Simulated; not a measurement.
# S6Bi2Co, BLYP: a self-consistent calculation at fixed positions

Program: an electronic-structure code (development build), plane waves with its own PAW datasets. The cell is a known structure type with other elements put in, at an estimated volume. It was generated, and needn't be a real material.

## Input

Lengths are in Å, energies in eV and positions fractional. Keys for the starting density, mixing and convergence are left out.

```yaml
crystal:
  lattice:
    - [2.298284, 3.980742, 0.0]
    - [-2.298284, 3.980742, 0.0]
    - [0.0, 0.0, 11.249946]
  atoms:
    - { symbol: S, position: [0.6667, 0.6666, 0.66] }
    - { symbol: S, position: [0.3333, 0.3334, 0.34] }
    - { symbol: S, position: [0.6667, 0.6666, 0.94] }
    - { symbol: S, position: [0.3333, 0.3334, 0.06] }
    - { symbol: Bi, position: [0.6667, 0.6666, 0.357] }
    - { symbol: Bi, position: [0.3333, 0.3334, 0.643] }
    - { symbol: S, position: [0.0, 0.0, 0.21] }
    - { symbol: S, position: [0.0, 0.0, 0.79] }
    - { symbol: Co, position: [0.0, 0.0, 0.0] }
kpoints:
  mp_grid: { grid: [5, 5, 2], shift: [0.0, 0.0, 0.0] }
magnetization:
  spin_polarized: false
scf:
  occupations: { method: methfessel_paxton, width: 0.0369 }
  lower_state_search: "off"
hamiltonian:
  pseudopotentials: { kind: paw }
  xc: blyp
basis:
  ecutwfc: 420
```

## Result

- Free energy: -35420.6221 eV per cell, -3935.6247 eV per atom (its zero depends on the PAW datasets)
- Energy extrapolated to zero smearing: -35420.6222 eV per cell
- Valence electrons: 83
- k-points at the start of the run: 18
- Spin: not polarised

Electrons near each atom are the smooth valence density's integral over a sphere (radii in Å: S 1.32, Bi 1.40, Co 1.39). The spheres may overlap, only waves up to 11 Å⁻¹ are summed, and the values aren't ionic charges.

| Atom | Electrons |
|---|---|
| S 1 | 5.30 |
| S 2 | 5.30 |
| S 3 | 4.92 |
| S 4 | 4.92 |
| Bi 5 | 12.69 |
| Bi 6 | 12.69 |
| S 7 | 5.15 |
| S 8 | 5.15 |
| Co 9 | 16.25 |

Long-wave Fourier components of the smooth valence density, as its integral over the cell times exp(-iG·r), in electrons:

| h k l | d, Å | Re | Im |
|---|---|---|---|
| 0 0 1 | 11.250 | 6.24 | 0.00 |
| 0 0 2 | 5.625 | 4.33 | 0.00 |
| 0 1 0 | 3.981 | 4.02 | 0.00 |
| 1 1 0 | 3.981 | 4.04 | 0.00 |
| 1 0 0 | 3.981 | 4.04 | 0.00 |
| 0 1 1 | 3.753 | 25.8 | 0.00 |
| 0 1 -1 | 3.753 | 14.8 | 0.00 |
| 1 1 1 | 3.753 | 14.8 | 0.00 |
| 1 1 -1 | 3.753 | 25.8 | 0.00 |
| 1 0 1 | 3.753 | 25.8 | 0.00 |
| 1 0 -1 | 3.753 | 14.8 | 0.00 |
| 0 0 3 | 3.750 | 36.1 | 0.00 |
| 0 1 2 | 3.249 | -4.21 | 0.00 |
| 0 1 -2 | 3.249 | 21.8 | 0.00 |

This state isn't known to be the ground state.
